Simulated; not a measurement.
# Dy4, r2SCAN: a self-consistent calculation at fixed positions

Program: an electronic-structure code (development build), plane waves with its own PAW datasets. The cell is strained, with displaced atoms. It was generated, and needn't be a real material.

## Input

Lengths are in Å, energies in eV and positions fractional. Keys for the starting density, mixing and convergence are left out.

```yaml
crystal:
  lattice:
    - [5.47343, 3.157039, -0.002142]
    - [-1.823029, 3.154532, -0.004293]
    - [1.826893, 3.148964, 5.751303]
  atoms:
    - { symbol: Dy, position: [0.044873, 0.37328, 0.252227] }
    - { symbol: Dy, position: [0.534202, 0.868997, 0.252985] }
    - { symbol: Dy, position: [0.458572, 0.112941, 0.74834] }
    - { symbol: Dy, position: [0.970357, 0.627675, 0.742889] }
kpoints:
  mp_grid: { grid: [3, 5, 3], shift: [0.5, 0.0, 0.0] }
magnetization:
  spin_polarized: false
scf:
  occupations: { method: gaussian, width: 0.2274 }
  lower_state_search: standard
hamiltonian:
  pseudopotentials: { kind: paw }
  xc: r2scan
basis:
  ecutwfc: 500
```

## Result

- Free energy: -42453.4649 eV per cell, -10613.3662 eV per atom (its zero depends on the PAW datasets)
- Energy extrapolated to zero smearing: -42452.9128 eV per cell
- Valence electrons: 80
- k-points at the start of the run: 23
- Spin: not polarised

Electrons near each atom are the smooth valence density's integral over a sphere (radii in Å: Dy 1.40). The spheres may overlap, only waves up to 11 Å⁻¹ are summed, and the values aren't ionic charges.

| Atom | Electrons |
|---|---|
| Dy 1 | 17.81 |
| Dy 2 | 17.81 |
| Dy 3 | 17.81 |
| Dy 4 | 17.81 |

Long-wave Fourier components of the smooth valence density, as its integral over the cell times exp(-iG·r), in electrons:

| h k l | d, Å | Re | Im |
|---|---|---|---|
| 0 0 1 | 5.755 | -1.53 | -0.01 |
| 1 0 0 | 5.540 | 0.00 | -2.36 |
| 1 0 1 | 5.537 | -0.37 | 0.46 |
| 0 1 0 | 3.476 | 0.61 | 1.19 |
| 0 1 1 | 3.471 | -0.38 | 0.74 |
| 1 0 -1 | 3.280 | -0.48 | -0.46 |
| 1 0 2 | 3.278 | 0.19 | 0.81 |
| 2 0 1 | 3.159 | -24.5 | 0.49 |
| 1 -1 0 | 3.157 | -27.2 | 1.07 |
| 1 1 1 | 3.155 | -25.9 | -0.49 |
| 0 0 2 | 2.877 | -48.7 | -0.54 |
| 2 0 0 | 2.770 | 42.2 | -1.07 |
| 1 -1 1 | 2.770 | 41.0 | -1.39 |
| 1 1 0 | 2.769 | -40.5 | -0.61 |

This state isn't known to be the ground state.
